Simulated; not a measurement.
# Gd2Ru4Si2C2, PBE: a self-consistent calculation at fixed positions

Program: an electronic-structure code (development build), plane waves with its own PAW datasets. The cell is strained, with displaced atoms. It was generated, and needn't be a real material.

## Input

Lengths are in Å, energies in eV and positions fractional. Keys for the starting density, mixing and convergence are left out.

```yaml
crystal:
  lattice:
    - [3.84414, -0.029564, -0.024273]
    - [1.964792, -5.69628, -0.01932]
    - [0.045358, -0.00929, -7.042931]
  atoms:
    - { symbol: Gd, position: [0.056061, 0.900763, 0.735341] }
    - { symbol: Gd, position: [0.962467, 0.088899, 0.24703] }
    - { symbol: Ru, position: [0.688148, 0.666694, 0.447979] }
    - { symbol: Ru, position: [0.342038, 0.341364, 0.934406] }
    - { symbol: Ru, position: [0.310448, 0.336744, 0.553443] }
    - { symbol: Ru, position: [0.667381, 0.669739, 0.052126] }
    - { symbol: Si, position: [0.791675, 0.457915, 0.737177] }
    - { symbol: Si, position: [0.246407, 0.528444, 0.257903] }
    - { symbol: C, position: [0.513001, 0.004096, 0.99577] }
    - { symbol: C, position: [0.490752, 0.994847, 0.490634] }
kpoints:
  mp_grid: { grid: [5, 3, 3], shift: [0.0, 0.0, 0.5] }
magnetization:
  spin_polarized: false
scf:
  occupations: { method: fermi_dirac }
  lower_state_search: "off"
hamiltonian:
  pseudopotentials: { kind: paw }
  xc: pbe
basis:
  ecutwfc: 420
```

## Result

- Free energy: -43943.7219 eV per cell, -4394.3722 eV per atom (its zero depends on the PAW datasets)
- Energy extrapolated to zero smearing: -43942.8495 eV per cell
- Valence electrons: 116
- k-points at the start of the run: 23
- Spin: not polarised

Electrons near each atom are the smooth valence density's integral over a sphere (radii in Å: Gd 1.40, Ru 1.40, Si 1.40, C 1.06). The spheres may overlap, only waves up to 11 Å⁻¹ are summed, and the values aren't ionic charges.

| Atom | Electrons |
|---|---|
| Gd 1 | 15.87 |
| Gd 2 | 15.87 |
| Ru 3 | 15.64 |
| Ru 4 | 15.45 |
| Ru 5 | 15.60 |
| Ru 6 | 15.41 |
| Si 7 | 4.08 |
| Si 8 | 3.89 |
| C 9 | 3.83 |
| C 10 | 3.89 |

Long-wave Fourier components of the smooth valence density, as the integral over the cell of the density times exp(-iG·r), in electrons:

| h k l | d, Å | Re | Im |
|---|---|---|---|
| 0 0 1 | 7.043 | -2.00 | 1.08 |
| 0 1 0 | 5.681 | -1.73 | 1.24 |
| 0 1 1 | 4.427 | 0.23 | -1.95 |
| 0 1 -1 | 4.416 | -1.03 | 1.08 |
| 1 1 0 | 3.658 | -6.11 | 0.18 |
| 1 0 0 | 3.624 | -1.93 | -1.06 |
| 0 0 2 | 3.521 | 12.1 | -1.06 |
| 1 1 1 | 3.263 | -13.7 | 0.47 |
| 1 0 1 | 3.237 | 12.8 | 0.68 |
| 1 1 -1 | 3.229 | 17.9 | 0.44 |
| 1 0 -1 | 3.208 | -19.7 | 1.93 |
| 0 1 2 | 2.996 | -23.8 | -1.24 |
| 0 1 -2 | 2.990 | -27.3 | 3.27 |
| 0 2 0 | 2.841 | -3.97 | 1.49 |

This state isn't known to be the ground state. Spin polarisation was switched off, and a magnetic state may lie much lower.
